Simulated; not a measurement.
# TeTh, a composed functional: a self-consistent calculation at fixed positions

Program: an electronic-structure code (development build), plane waves with its own PAW datasets. The cell is a known structure type with other elements put in, at an estimated volume, with no exact symmetry. It was generated, and needn't be a real material.

## Input

Lengths are in Å, energies in eV and positions fractional. Keys for the starting density, mixing and convergence are left out.

```yaml
crystal:
  lattice:
    - [-0.00262135, 3.09990325, 3.14600167]
    - [3.12119409, 0.04873772, 3.09464261]
    - [3.13155484, 3.05890494, 0.03837796]
  atoms:
    - { symbol: Te, position: [0.487887, 0.500338, 0.483158] }
    - { symbol: Th, position: [0.986412, 0.990011, 0.014718] }
kpoints:
  mp_grid: { grid: [5, 5, 5], shift: [0.0, 0.0, 0.0] }
magnetization:
  spin_polarized: false
scf:
  occupations: { method: fermi_dirac }
  lower_state_search: "off"
hamiltonian:
  pseudopotentials: { kind: paw }
  xc: { exchange: { pbe: 0.84, b88: 0.16 }, correlation: pbesol }
basis:
  ecutwfc: 420
```

## Result

- Free energy: -20254.8777 eV per cell, -10127.4389 eV per atom (its zero depends on the PAW datasets)
- Energy extrapolated to zero smearing: -20254.8439 eV per cell
- Valence electrons: 28
- k-points at the start of the run: 63
- Spin: not polarised

Electrons near each atom are the smooth valence density's integral over a sphere (radii in Å: Te 1.40, Th 1.40). The spheres may overlap, only waves up to 11 Å⁻¹ are summed, and the values aren't ionic charges.

| Atom | Electrons |
|---|---|
| Te 1 | 14.42 |
| Th 2 | 8.64 |

Long-wave Fourier components of the smooth valence density, as its integral over the cell times exp(-iG·r), in electrons:

| h k l | d, Å | Re | Im |
|---|---|---|---|
| 1 0 0 | 3.610 | -5.58 | -0.38 |
| 1 1 1 | 3.606 | -5.43 | -1.67 |
| 0 0 1 | 3.545 | -5.56 | -1.63 |
| 0 1 0 | 3.530 | -5.62 | 0.35 |
| 0 1 1 | 3.128 | 13.8 | 0.88 |
| 1 1 0 | 3.100 | 13.6 | 1.32 |
| 1 0 1 | 3.054 | 13.3 | 1.68 |
| 2 1 1 | 2.208 | 8.20 | 1.96 |
| 1 0 -1 | 2.207 | 8.42 | 0.09 |
| 1 2 1 | 2.197 | 8.28 | 1.39 |
| 1 1 2 | 2.188 | 8.04 | 1.85 |
| 1 -1 0 | 2.182 | 8.26 | 0.56 |
| 0 1 -1 | 2.145 | 7.98 | -0.49 |
| 1 -1 -1 | 1.886 | -4.71 | 0.22 |

This state isn't known to be the ground state.
